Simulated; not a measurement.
# Cl6Ag2Cs2, HSE06: a self-consistent calculation at fixed positions

Program: an electronic-structure code (development build), plane waves with its own PAW datasets. The cell is a crystal's, with a point defect. It was generated, and needn't be a real material.

## Input

Lengths are in Å, energies in eV and positions fractional. Keys for the starting density, mixing and convergence are left out.

```yaml
crystal:
  lattice:
    - [0.211985, 7.198712, -0.255201]
    - [7.313518, 0.211985, 0.105443]
    - [3.683738, 3.896583, -5.558406]
  atoms:
    - { symbol: Cl, position: [0.215004, 0.224152, 0.989499] }
    - { symbol: Cl, position: [0.220001, 0.758322, 0.007181] }
    - { symbol: Ag, position: [0.782475, 0.78549, 0.015888] }
    - { symbol: Cl, position: [0.801363, 0.205457, 0.018221] }
    - { symbol: Cs, position: [0.7386, 0.2542, 0.517866] }
    - { symbol: Cs, position: [0.253346, 0.739028, 0.50497] }
    - { symbol: Ag, position: [0.523083, 0.537349, 0.966367] }
    - { symbol: Cl, position: [0.001281, 0.006929, 0.010616] }
    - { symbol: Cl, position: [0.292508, 0.270563, 0.405895] }
    - { symbol: Cl, position: [0.73041, 0.74198, 0.545691] }
kpoints:
  mp_grid: { grid: [2, 2, 2], shift: [0, 0, 0] }
magnetization:
  spin_polarized: false
scf:
  occupations: { method: fermi_dirac, width: 0.0112 }
hamiltonian:
  pseudopotentials: { kind: paw }
  xc: hse06
basis:
  ecutwfc: 420
```

## Result

The hybrid ran on the mesh above. Its free energy and density were then corrected to a 3×3×4 mesh, by adding the change that a PBE run showed between the two meshes.

- Free energy: -33025.3142 eV per cell, -3302.5314 eV per atom (its zero depends on the PAW datasets)
- Valence electrons: 98
- k-points at the start of the run: 8
- Spin: not polarised

Electrons near each atom are the smooth valence density's integral over a sphere (radii in Å: Cl 1.28, Ag 1.40, Cs 1.40). The spheres may overlap, only waves up to 11 Å⁻¹ are summed, and the values aren't ionic charges.

| Atom | Electrons |
|---|---|
| Cl 1 | 6.33 |
| Cl 2 | 6.25 |
| Ag 3 | 18.04 |
| Cl 4 | 6.37 |
| Cs 5 | 6.69 |
| Cs 6 | 6.69 |
| Ag 7 | 18.07 |
| Cl 8 | 6.59 |
| Cl 9 | 6.22 |
| Cl 10 | 6.28 |

Long-wave Fourier components of the smooth valence density, as its integral over the cell times exp(-iG·r), in electrons:

| h k l | d, Å | Re | Im |
|---|---|---|---|
| 1 0 1 | 6.208 | -3.85 | 7.97 |
| 0 1 0 | 6.165 | -5.74 | 14.6 |
| 0 1 1 | 5.986 | -5.85 | 9.59 |
| 1 0 0 | 5.813 | -6.18 | 12.8 |
| 0 0 1 | 5.471 | 32.6 | 0.21 |
| 1 1 1 | 5.279 | 12.7 | 2.85 |
| 1 -1 0 | 4.971 | 32.7 | 3.59 |
| 1 1 2 | 3.856 | 13.2 | 2.85 |
| 1 -1 1 | 3.817 | 29.5 | 4.04 |
| 1 1 0 | 3.744 | 8.94 | 0.60 |
| 0 2 1 | 3.651 | 10.1 | 0.69 |
| 2 0 1 | 3.588 | 11.5 | 4.75 |
| 1 -1 -1 | 3.555 | 29.0 | 3.07 |
| 1 0 2 | 3.350 | 5.26 | 5.05 |

This state isn't known to be the ground state.
